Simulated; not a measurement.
# NiO2H2, HSE06: a self-consistent calculation at fixed positions

Program: an electronic-structure code (development build), plane waves with its own PAW datasets. The cell is strained, with displaced atoms. It was generated, and needn't be a real material.

## Input

Lengths are in Å, energies in eV and positions fractional. Keys for the starting density, mixing and convergence are left out.

```yaml
crystal:
  lattice:
    - [3.15341, 0.08148, -0.051954]
    - [-1.506142, 2.744286, 0.061069]
    - [-0.076531, 0.059691, 4.846956]
  atoms:
    - { symbol: Ni, position: [0.991506, 0.9949, 0.995212], spin: 2.0 }
    - { symbol: O, position: [0.337085, 0.676574, 0.21924], spin: 0.0 }
    - { symbol: O, position: [0.684963, 0.359645, 0.795871], spin: 0.0 }
    - { symbol: H, position: [0.33649, 0.676461, 0.462827], spin: 0.0 }
    - { symbol: H, position: [0.687745, 0.32933, 0.547755], spin: 0.0 }
kpoints:
  mp_grid: { grid: [6, 6, 4], shift: [0, 0, 0] }
magnetization:
  spin_polarized: true
scf:
  occupations: { method: fermi_dirac }
hamiltonian:
  pseudopotentials: { kind: paw }
  xc: hse06
basis:
  ecutwfc: 420
```

## Result

- Free energy: -7003.1622 eV per cell, -1400.6324 eV per atom (its zero depends on the PAW datasets)
- Energy extrapolated to zero smearing: -7003.1622 eV per cell
- Valence electrons: 32
- k-points at the start of the run: 76
- Spin: collinear
- Total spin moment of the cell: about 2.0 μB

Electrons near each atom are the smooth valence density's integral over a sphere (radii in Å: Ni 1.38, O 0.95, H 0.66). The spheres may overlap, only waves up to 11 Å⁻¹ are summed, and the values aren't ionic charges. The spin moments are the program's own, from other spheres that don't overlap.

| Atom | Electrons | Spin moment, μB |
|---|---|---|
| Ni 1 | 17.46 | 1.72 |
| O 2 | 5.70 | 0.07 |
| O 3 | 5.71 | 0.08 |
| H 4 | 0.66 | 0.00 |
| H 5 | 0.62 | 0.00 |

Long-wave Fourier components of the smooth valence density, as its integral over the cell times exp(-iG·r), in electrons:

| h k l | d, Å | Re | Im |
|---|---|---|---|
| 0 0 1 | 4.844 | 17.0 | 0.37 |
| 1 0 0 | 2.803 | 8.67 | 0.99 |
| 0 1 0 | 2.782 | 7.95 | 0.95 |
| 1 -1 0 | 2.682 | 8.15 | 0.12 |
| 1 0 -1 | 2.444 | 18.4 | 0.14 |
| 0 1 1 | 2.440 | 17.8 | -0.12 |
| 0 0 2 | 2.422 | 5.82 | 1.33 |
| 1 0 1 | 2.409 | 4.82 | 1.85 |
| 1 -1 -1 | 2.388 | 5.04 | -0.77 |
| 0 1 -1 | 2.385 | 5.06 | 0.48 |
| 1 -1 1 | 2.306 | 17.4 | 0.53 |
| 0 1 2 | 1.851 | 13.9 | 0.00 |
| 1 0 -2 | 1.848 | 13.7 | 0.04 |
| 1 -1 -2 | 1.835 | 9.99 | -0.35 |

This state isn't known to be the ground state.
